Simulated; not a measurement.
# O8S2Hg2, r2SCAN: a self-consistent calculation at fixed positions

Program: an electronic-structure code (development build), plane waves with its own PAW datasets. The cell matches entry 8103528 of the Crystallography Open Database, at 0.974 times its volume per atom.

## Input

Lengths are in Å, energies in eV and positions fractional. Keys for the starting density, mixing and convergence are left out.

```yaml
crystal:
  lattice:
    - [4.73529433, 0.0, 0.0]
    - [0.0, 4.76899114, 0.0]
    - [0.0, 0.0, 6.51339591]
  atoms:
    - { symbol: O, position: [0.7124, 0.0393, 0.0] }
    - { symbol: O, position: [0.2876, 0.5393, 0.5] }
    - { symbol: S, position: [0.6745, 0.7444, 0.0] }
    - { symbol: S, position: [0.3255, 0.2444, 0.5] }
    - { symbol: O, position: [0.8104, 0.6061, 0.1791] }
    - { symbol: O, position: [0.8104, 0.6061, 0.8209] }
    - { symbol: O, position: [0.1896, 0.1061, 0.6791] }
    - { symbol: O, position: [0.1896, 0.1061, 0.3209] }
    - { symbol: Hg, position: [0.17242, 0.25, 0.0] }
    - { symbol: Hg, position: [0.82758, 0.75, 0.5] }
    - { symbol: O, position: [0.3709, 0.682, 0.0] }
    - { symbol: O, position: [0.6291, 0.182, 0.5] }
kpoints:
  mp_grid: { grid: [4, 4, 3], shift: [0.5, 0.5, 0.0] }
magnetization:
  spin_polarized: false
scf:
  occupations: { method: fermi_dirac, width: 0.0955 }
  lower_state_search: "off"
hamiltonian:
  pseudopotentials: { kind: paw }
  xc: r2scan
basis:
  ecutwfc: 500
```

## Result

- Free energy: -34008.4871 eV per cell, -2834.0406 eV per atom (its zero depends on the PAW datasets)
- Energy extrapolated to zero smearing: -34008.4871 eV per cell
- Valence electrons: 100
- k-points at the start of the run: 8
- Spin: not polarised

Electrons near each atom are the smooth valence density's integral over a sphere (radii in Å: O 0.95, S 1.32, Hg 1.40). The spheres may overlap, only waves up to 11 Å⁻¹ are summed, and the values aren't ionic charges.

| Atom | Electrons |
|---|---|
| O 1 | 6.04 |
| O 2 | 6.04 |
| S 3 | 10.45 |
| S 4 | 10.45 |
| O 5 | 5.97 |
| O 6 | 5.97 |
| O 7 | 5.97 |
| O 8 | 5.97 |
| Hg 9 | 18.40 |
| Hg 10 | 18.40 |
| O 11 | 5.98 |
| O 12 | 5.98 |

Long-wave Fourier components of the smooth valence density, as its integral over the cell times exp(-iG·r), in electrons:

| h k l | d, Å | Re | Im |
|---|---|---|---|
| 1 0 0 | 4.735 | 9.59 | 0.00 |
| 0 1 1 | 3.848 | -1.45 | -10.9 |
| 0 1 -1 | 3.848 | -1.45 | -10.9 |
| 1 0 1 | 3.830 | 0.00 | -9.72 |
| 1 0 -1 | 3.830 | 0.00 | -9.72 |
| 1 1 0 | 3.360 | -30.9 | -2.22 |
| 1 -1 0 | 3.360 | 30.9 | -2.22 |
| 0 0 2 | 3.257 | 38.5 | 0.00 |
| 1 1 1 | 2.986 | -1.69 | -17.0 |
| 1 1 -1 | 2.986 | -1.69 | -17.0 |
| 1 -1 1 | 2.986 | -1.69 | 17.0 |
| 1 -1 -1 | 2.986 | -1.69 | 17.0 |
| 1 0 2 | 2.683 | -2.56 | 0.00 |
| 1 0 -2 | 2.683 | -2.56 | 0.00 |

This state isn't known to be the ground state.
